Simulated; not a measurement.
# Te4Sr2Sn, r2SCAN: a self-consistent calculation at fixed positions

Program: an electronic-structure code (development build), plane waves with its own PAW datasets. The cell is a known structure type with other elements put in, then strained and with its atoms displaced. It was generated, and needn't be a real material.

## Input

Lengths are in Å, energies in eV and positions fractional. Keys for the starting density, mixing and convergence are left out.

```yaml
crystal:
  lattice:
    - [4.360796, -0.000929, -0.085378]
    - [-2.181203, 3.860576, 0.028391]
    - [-2.441323, 1.236762, 13.524098]
  atoms:
    - { symbol: Te, position: [0.271683, 0.720039, 0.875704] }
    - { symbol: Te, position: [0.637412, 0.246881, 0.11339] }
    - { symbol: Sr, position: [0.486233, 0.606868, 0.272539] }
    - { symbol: Sr, position: [0.538168, 0.445131, 0.712054] }
    - { symbol: Sn, position: [0.019423, 0.010019, 0.995594] }
    - { symbol: Te, position: [0.111759, 0.85751, 0.401646] }
    - { symbol: Te, position: [0.889737, 0.145488, 0.598313] }
kpoints:
  mp_grid: { grid: [5, 5, 2], shift: [0.0, 0.0, 0.0] }
magnetization:
  spin_polarized: false
scf:
  occupations: { method: fermi_dirac }
  lower_state_search: "off"
hamiltonian:
  pseudopotentials: { kind: paw }
  xc: r2scan
basis:
  ecutwfc: 500
```

## Result

- Free energy: -41132.6438 eV per cell, -5876.0920 eV per atom (its zero depends on the PAW datasets)
- Energy extrapolated to zero smearing: -41132.5166 eV per cell
- Valence electrons: 98
- k-points at the start of the run: 26
- Spin: not polarised

Electrons near each atom are the smooth valence density's integral over a sphere (radii in Å: Te 1.40, Sr 1.40, Sn 1.40). The spheres may overlap, only waves up to 11 Å⁻¹ are summed, and the values aren't ionic charges.

| Atom | Electrons |
|---|---|
| Te 1 | 14.20 |
| Te 2 | 14.27 |
| Sr 3 | 8.14 |
| Sr 4 | 8.17 |
| Sn 5 | 12.18 |
| Te 6 | 14.16 |
| Te 7 | 14.22 |

Long-wave Fourier components of the smooth valence density, as its integral over the cell times exp(-iG·r), in electrons:

| h k l | d, Å | Re | Im |
|---|---|---|---|
| 0 0 1 | 13.478 | 7.30 | 0.98 |
| 0 0 2 | 6.739 | 8.61 | -0.65 |
| 0 0 3 | 4.493 | 9.48 | 0.34 |
| 0 1 0 | 3.845 | 11.6 | 0.76 |
| 1 -1 -1 | 3.790 | 7.36 | -2.12 |
| 0 1 1 | 3.786 | -0.41 | -3.48 |
| 1 0 0 | 3.764 | 6.47 | -2.87 |
| 1 0 -1 | 3.755 | -12.2 | -7.03 |
| 1 -1 0 | 3.711 | -1.29 | -3.28 |
| 0 1 -1 | 3.615 | -1.68 | 1.05 |
| 1 -1 -2 | 3.590 | -8.05 | -0.03 |
| 1 0 1 | 3.509 | -5.46 | 1.50 |
| 1 0 -2 | 3.486 | -9.00 | -7.49 |
| 0 1 2 | 3.474 | -16.5 | -4.07 |

This state isn't known to be the ground state.
